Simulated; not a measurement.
# SnLi2Ag, r2SCAN: a self-consistent calculation at fixed positions

Program: an electronic-structure code (development build), plane waves with its own PAW datasets. The cell is a known structure type with other elements put in, at an estimated volume. It was generated, and needn't be a real material.

## Input

Lengths are in Å, energies in eV and positions fractional. Keys for the starting density, mixing and convergence are left out.

```yaml
crystal:
  lattice:
    - [0.0, 3.259335, 3.259335]
    - [3.259335, 0.0, 3.259335]
    - [3.259335, 3.259335, 0.0]
  atoms:
    - { symbol: Sn, position: [0.0, 0.0, 0.0] }
    - { symbol: Li, position: [0.5, 0.5, 0.5] }
    - { symbol: Li, position: [0.25, 0.25, 0.25] }
    - { symbol: Ag, position: [0.75, 0.75, 0.75] }
kpoints:
  mp_grid: { grid: [5, 5, 5], shift: [0.0, 0.0, 0.0] }
magnetization:
  spin_polarized: false
scf:
  occupations: { method: gaussian, width: 0.2632 }
  lower_state_search: "off"
hamiltonian:
  pseudopotentials: { kind: paw }
  xc: r2scan
basis:
  ecutwfc: 500
```

## Result

- Free energy: -14054.3981 eV per cell, -3513.5995 eV per atom (its zero depends on the PAW datasets)
- Energy extrapolated to zero smearing: -14054.3785 eV per cell
- Valence electrons: 39
- k-points at the start of the run: 10
- Spin: not polarised

Electrons near each atom are the smooth valence density's integral over a sphere (radii in Å: Sn 1.40, Li 1.40, Ag 1.40). The spheres may overlap, only waves up to 11 Å⁻¹ are summed, and the values aren't ionic charges.

| Atom | Electrons |
|---|---|
| Sn 1 | 12.33 |
| Li 2 | 2.65 |
| Li 3 | 2.71 |
| Ag 4 | 18.17 |

Long-wave Fourier components of the smooth valence density, as its integral over the cell times exp(-iG·r), in electrons:

| h k l | d, Å | Re | Im |
|---|---|---|---|
| 0 0 1 | 3.764 | 7.62 | 12.4 |
| 0 1 0 | 3.764 | 7.62 | 12.4 |
| 1 0 0 | 3.764 | 7.62 | 12.4 |
| 1 1 1 | 3.764 | 7.62 | -12.4 |
| 0 1 1 | 3.259 | -4.63 | 0.00 |
| 1 0 1 | 3.259 | -4.63 | 0.00 |
| 1 1 0 | 3.259 | -4.63 | 0.00 |
| 1 2 1 | 2.305 | 19.3 | 0.00 |
| 2 1 1 | 2.305 | 19.3 | 0.00 |
| 0 1 -1 | 2.305 | 19.3 | 0.00 |
| 1 0 -1 | 2.305 | 19.3 | 0.00 |
| 1 1 2 | 2.305 | 19.3 | 0.00 |
| 1 -1 0 | 2.305 | 19.3 | 0.00 |
| 0 1 2 | 1.966 | 3.59 | -6.64 |

This state isn't known to be the ground state.
